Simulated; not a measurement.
# Cl4Cr2, BLYP: a self-consistent calculation at fixed positions

Program: an electronic-structure code (development build), plane waves with its own PAW datasets. The cell is a known structure type with other elements put in, at an estimated volume. It was generated, and needn't be a real material.

## Input

Lengths are in Å, energies in eV and positions fractional. Keys for the starting density, mixing and convergence are left out.

```yaml
crystal:
  lattice:
    - [0.0, 0.0, 5.408482]
    - [5.433851, 0.0, 0.0]
    - [2.716926, 5.076246, -2.704241]
  atoms:
    - { symbol: Cl, position: [0.11501, 0.09919, 0.23002] }
    - { symbol: Cl, position: [0.88499, 0.90081, 0.76998] }
    - { symbol: Cl, position: [0.38499, 0.32921, 0.76998] }
    - { symbol: Cl, position: [0.61501, 0.67079, 0.23002] }
    - { symbol: Cr, position: [0.25, 0.0, 0.0] }
    - { symbol: Cr, position: [0.75, 0.0, 0.0] }
kpoints:
  mp_grid: { grid: [4, 4, 4], shift: [0.0, 0.0, 0.5] }
magnetization:
  spin_polarized: false
scf:
  occupations: { method: fermi_dirac, width: 0.0862 }
  lower_state_search: "off"
hamiltonian:
  pseudopotentials: { kind: paw }
  xc: blyp
basis:
  ecutwfc: 420
```

## Result

- Free energy: -11110.4700 eV per cell, -1851.7450 eV per atom (its zero depends on the PAW datasets)
- Energy extrapolated to zero smearing: -11110.3572 eV per cell
- Valence electrons: 56
- k-points at the start of the run: 17
- Spin: not polarised

Electrons near each atom are the smooth valence density's integral over a sphere (radii in Å: Cl 1.28, Cr 1.40). The spheres may overlap, only waves up to 11 Å⁻¹ are summed, and the values aren't ionic charges.

| Atom | Electrons |
|---|---|
| Cl 1 | 6.42 |
| Cl 2 | 6.42 |
| Cl 3 | 6.42 |
| Cl 4 | 6.42 |
| Cr 5 | 14.20 |
| Cr 6 | 14.20 |

Long-wave Fourier components of the smooth valence density, as the integral over the cell of the density times exp(-iG·r), in electrons:

| h k l | d, Å | Re | Im |
|---|---|---|---|
| 0 0 1 | 5.076 | 26.5 | 0.00 |
| 0 1 0 | 4.791 | 26.9 | 0.00 |
| 0 1 1 | 4.791 | 26.9 | 0.00 |
| 1 1 1 | 3.059 | -13.9 | 0.00 |
| 1 1 -1 | 3.059 | 13.9 | 0.00 |
| 1 -1 0 | 3.059 | 13.9 | 0.00 |
| 1 -1 -2 | 3.059 | -13.9 | 0.00 |
| 0 1 2 | 2.873 | 16.6 | 0.00 |
| 0 1 -1 | 2.873 | 16.6 | 0.00 |
| 0 2 1 | 2.717 | 6.97 | 0.00 |
| 2 0 -1 | 2.704 | -5.65 | 0.00 |
| 0 0 2 | 2.538 | 6.60 | 0.00 |
| 0 2 0 | 2.395 | 14.8 | 0.00 |
| 0 2 2 | 2.395 | 14.8 | 0.00 |

This state isn't known to be the ground state. Spin polarisation was switched off, and a magnetic state may lie much lower.
